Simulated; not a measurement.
# Br2Li5Au, r2SCAN: a self-consistent calculation at fixed positions

Program: an electronic-structure code (development build), plane waves with its own PAW datasets. The cell is a known structure type with other elements put in, then strained and with its atoms displaced. It was generated, and needn't be a real material.

## Input

Lengths are in Å, energies in eV and positions fractional. Keys for the starting density, mixing and convergence are left out.

```yaml
crystal:
  lattice:
    - [4.67346, 0.050884, -0.084722]
    - [0.050884, 4.579419, 0.080175]
    - [-0.117607, 0.111294, 6.148818]
  atoms:
    - { symbol: Br, position: [0.491245, 0.526943, 0.982776] }
    - { symbol: Li, position: [0.505169, 0.996409, 0.233098] }
    - { symbol: Li, position: [0.013321, 0.492494, 0.272391] }
    - { symbol: Li, position: [0.515264, 0.025699, 0.73377] }
    - { symbol: Li, position: [0.99622, 0.477668, 0.741929] }
    - { symbol: Br, position: [0.961825, 0.970283, 0.534723] }
    - { symbol: Li, position: [0.962105, 0.993707, 0.979683] }
    - { symbol: Au, position: [0.507151, 0.484302, 0.520136] }
kpoints:
  mp_grid: { grid: [4, 4, 3], shift: [0.5, 0.0, 0.0] }
magnetization:
  spin_polarized: false
scf:
  occupations: { method: fermi_dirac }
  lower_state_search: "off"
hamiltonian:
  pseudopotentials: { kind: paw }
  xc: r2scan
basis:
  ecutwfc: 500
```

## Result

- Free energy: -19778.2596 eV per cell, -2472.2824 eV per atom (its zero depends on the PAW datasets)
- Energy extrapolated to zero smearing: -19778.2233 eV per cell
- Valence electrons: 48
- k-points at the start of the run: 24
- Spin: not polarised

Electrons near each atom are the smooth valence density's integral over a sphere (radii in Å: Br 1.40, Li 1.40, Au 1.40). The spheres may overlap, only waves up to 11 Å⁻¹ are summed, and the values aren't ionic charges.

| Atom | Electrons |
|---|---|
| Br 1 | 6.11 |
| Li 2 | 2.61 |
| Li 3 | 2.61 |
| Li 4 | 2.91 |
| Li 5 | 2.81 |
| Br 6 | 6.17 |
| Li 7 | 2.65 |
| Au 8 | 17.99 |

Long-wave Fourier components of the smooth valence density, as its integral over the cell times exp(-iG·r), in electrons:

| h k l | d, Å | Re | Im |
|---|---|---|---|
| 0 0 1 | 6.143 | -14.6 | 4.26 |
| 1 0 0 | 4.670 | -13.4 | 2.23 |
| 0 1 0 | 4.576 | -13.1 | -0.56 |
| 1 0 -1 | 3.787 | 8.48 | -0.19 |
| 0 1 1 | 3.735 | 9.02 | 0.37 |
| 1 0 1 | 3.652 | 7.05 | -2.28 |
| 0 1 -1 | 3.608 | 8.01 | 2.48 |
| 1 1 0 | 3.307 | 13.4 | 2.50 |
| 1 -1 0 | 3.232 | 13.2 | -0.07 |
| 0 0 2 | 3.071 | 11.9 | -3.73 |
| 1 -1 -1 | 2.923 | -9.57 | 0.01 |
| 1 1 -1 | 2.913 | -8.63 | -4.18 |
| 1 1 1 | 2.911 | -9.54 | 0.83 |
| 1 -1 1 | 2.801 | -8.56 | 4.69 |

This state isn't known to be the ground state.
